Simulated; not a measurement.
# Sn4Se4, HSE06: a self-consistent calculation at fixed positions

Program: an electronic-structure code (development build), plane waves with its own PAW datasets. The cell is a known structure type with other elements put in, then strained and with its atoms displaced. It was generated, and needn't be a real material.

## Input

Lengths are in Å, energies in eV and positions fractional. Keys for the starting density, mixing and convergence are left out.

```yaml
crystal:
  lattice:
    - [11.870727, 0.115423, -0.208575]
    - [0.041295, 4.25869, -0.112901]
    - [-0.07816, -0.118253, 4.390637]
  atoms:
    - { symbol: Sn, position: [0.145138, 0.284696, 0.089915] }
    - { symbol: Sn, position: [0.39719, 0.656087, 0.58621] }
    - { symbol: Sn, position: [0.619952, 0.296257, 0.439909] }
    - { symbol: Sn, position: [0.854828, 0.832548, 0.910729] }
    - { symbol: Se, position: [0.8629, 0.192144, 0.395471] }
    - { symbol: Se, position: [0.66729, 0.693702, 0.918839] }
    - { symbol: Se, position: [0.358096, 0.249012, 0.028106] }
    - { symbol: Se, position: [0.143267, 0.69311, 0.612983] }
kpoints:
  mp_grid: { grid: [1, 3, 3], shift: [0, 0, 0] }
magnetization:
  spin_polarized: false
scf:
  occupations: { method: cold, width: 0.0722 }
hamiltonian:
  pseudopotentials: { kind: paw }
  xc: hse06
basis:
  ecutwfc: 420
```

## Result

The hybrid ran on the mesh above. Its free energy and density were then corrected to a 2×4×4 mesh, by adding the change that a PBE run showed between the two meshes.

- Free energy: -45996.8310 eV per cell, -5749.6039 eV per atom (its zero depends on the PAW datasets)
- Valence electrons: 120
- k-points at the start of the run: 5
- Spin: not polarised

Electrons near each atom are the smooth valence density's integral over a sphere (radii in Å: Sn 1.40, Se 1.40). The spheres may overlap, only waves up to 11 Å⁻¹ are summed, and the values aren't ionic charges.

| Atom | Electrons |
|---|---|
| Sn 1 | 12.10 |
| Sn 2 | 12.01 |
| Sn 3 | 12.02 |
| Sn 4 | 12.33 |
| Se 5 | 15.01 |
| Se 6 | 15.24 |
| Se 7 | 15.08 |
| Se 8 | 14.94 |

Long-wave Fourier components of the smooth valence density, as its integral over the cell times exp(-iG·r), in electrons:

| h k l | d, Å | Re | Im |
|---|---|---|---|
| 1 0 0 | 11.864 | -1.67 | 2.10 |
| 2 0 0 | 5.932 | -17.5 | 1.46 |
| 0 0 1 | 4.384 | 3.07 | 6.18 |
| 0 1 0 | 4.254 | -10.1 | -3.10 |
| 1 0 -1 | 4.159 | -4.52 | 1.65 |
| 1 0 1 | 4.067 | 0.41 | -4.35 |
| 1 1 0 | 4.027 | 5.50 | 11.4 |
| 1 -1 0 | 3.981 | 15.3 | 8.46 |
| 3 0 0 | 3.955 | -6.61 | -6.13 |
| 2 0 -1 | 3.585 | -15.5 | 5.16 |
| 2 1 0 | 3.487 | 11.1 | 13.6 |
| 2 0 1 | 3.469 | -6.18 | 0.83 |
| 2 -1 0 | 3.428 | -10.6 | 17.8 |
| 0 1 -1 | 3.137 | 40.0 | 4.52 |

This state isn't known to be the ground state.
